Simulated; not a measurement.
# Pb2Mg4, r2SCAN: a self-consistent calculation at fixed positions

Program: an electronic-structure code (development build), plane waves with its own PAW datasets. The cell is disordered. It was generated, and needn't be a real material.

## Input

Lengths are in Å, energies in eV and positions fractional. Keys for the starting density, mixing and convergence are left out.

```yaml
crystal:
  lattice:
    - [5.819014, -0.098476, 1.257552]
    - [0.668378, 6.354564, -0.711588]
    - [0.401649, -0.580166, 5.007154]
  atoms:
    - { symbol: Pb, position: [0.477762, 0.631975, 0.298116] }
    - { symbol: Pb, position: [0.594873, 0.118425, 0.392852] }
    - { symbol: Mg, position: [0.024133, 0.704401, 0.119244] }
    - { symbol: Mg, position: [0.711078, 0.818212, 0.764863] }
    - { symbol: Mg, position: [0.861755, 0.291842, 0.816966] }
    - { symbol: Mg, position: [0.267008, 0.165969, 0.030681] }
kpoints:
  mp_grid: { grid: [3, 3, 4], shift: [0.0, 0.0, 0.0] }
magnetization:
  spin_polarized: false
scf:
  occupations: { method: tetrahedron }
  lower_state_search: "off"
hamiltonian:
  pseudopotentials: { kind: paw }
  xc: r2scan
basis:
  ecutwfc: 500
```

## Result

- Free energy: -31546.4914 eV per cell, -5257.7486 eV per atom (its zero depends on the PAW datasets)
- Valence electrons: 68
- k-points at the start of the run: 19
- Spin: not polarised

Electrons near each atom are the smooth valence density's integral over a sphere (radii in Å: Pb 1.40, Mg 1.40). The spheres may overlap, only waves up to 11 Å⁻¹ are summed, and the values aren't ionic charges.

| Atom | Electrons |
|---|---|
| Pb 1 | 12.04 |
| Pb 2 | 12.08 |
| Mg 3 | 8.74 |
| Mg 4 | 8.80 |
| Mg 5 | 8.76 |
| Mg 6 | 8.72 |

Long-wave Fourier components of the smooth valence density, as the integral over the cell of the density times exp(-iG·r), in electrons:

| h k l | d, Å | Re | Im |
|---|---|---|---|
| 0 1 0 | 6.224 | 4.07 | 1.06 |
| 1 0 0 | 5.651 | -9.67 | 10.0 |
| 0 0 1 | 4.696 | 7.05 | -8.02 |
| 1 1 0 | 4.490 | -6.40 | 3.04 |
| 1 0 1 | 4.330 | 2.89 | 2.76 |
| 0 1 -1 | 4.283 | -8.58 | -4.68 |
| 1 -1 0 | 3.932 | -2.04 | 2.89 |
| 1 -1 1 | 3.779 | -0.07 | -7.58 |
| 0 1 1 | 3.374 | 4.27 | 2.78 |
| 1 1 1 | 3.366 | 1.80 | -11.2 |
| 1 0 -1 | 3.162 | 25.9 | -17.3 |
| 1 1 -1 | 3.137 | -14.9 | 1.57 |
| 0 2 0 | 3.112 | -20.3 | -16.6 |
| 0 2 -1 | 2.945 | 12.9 | 6.24 |

This state isn't known to be the ground state.
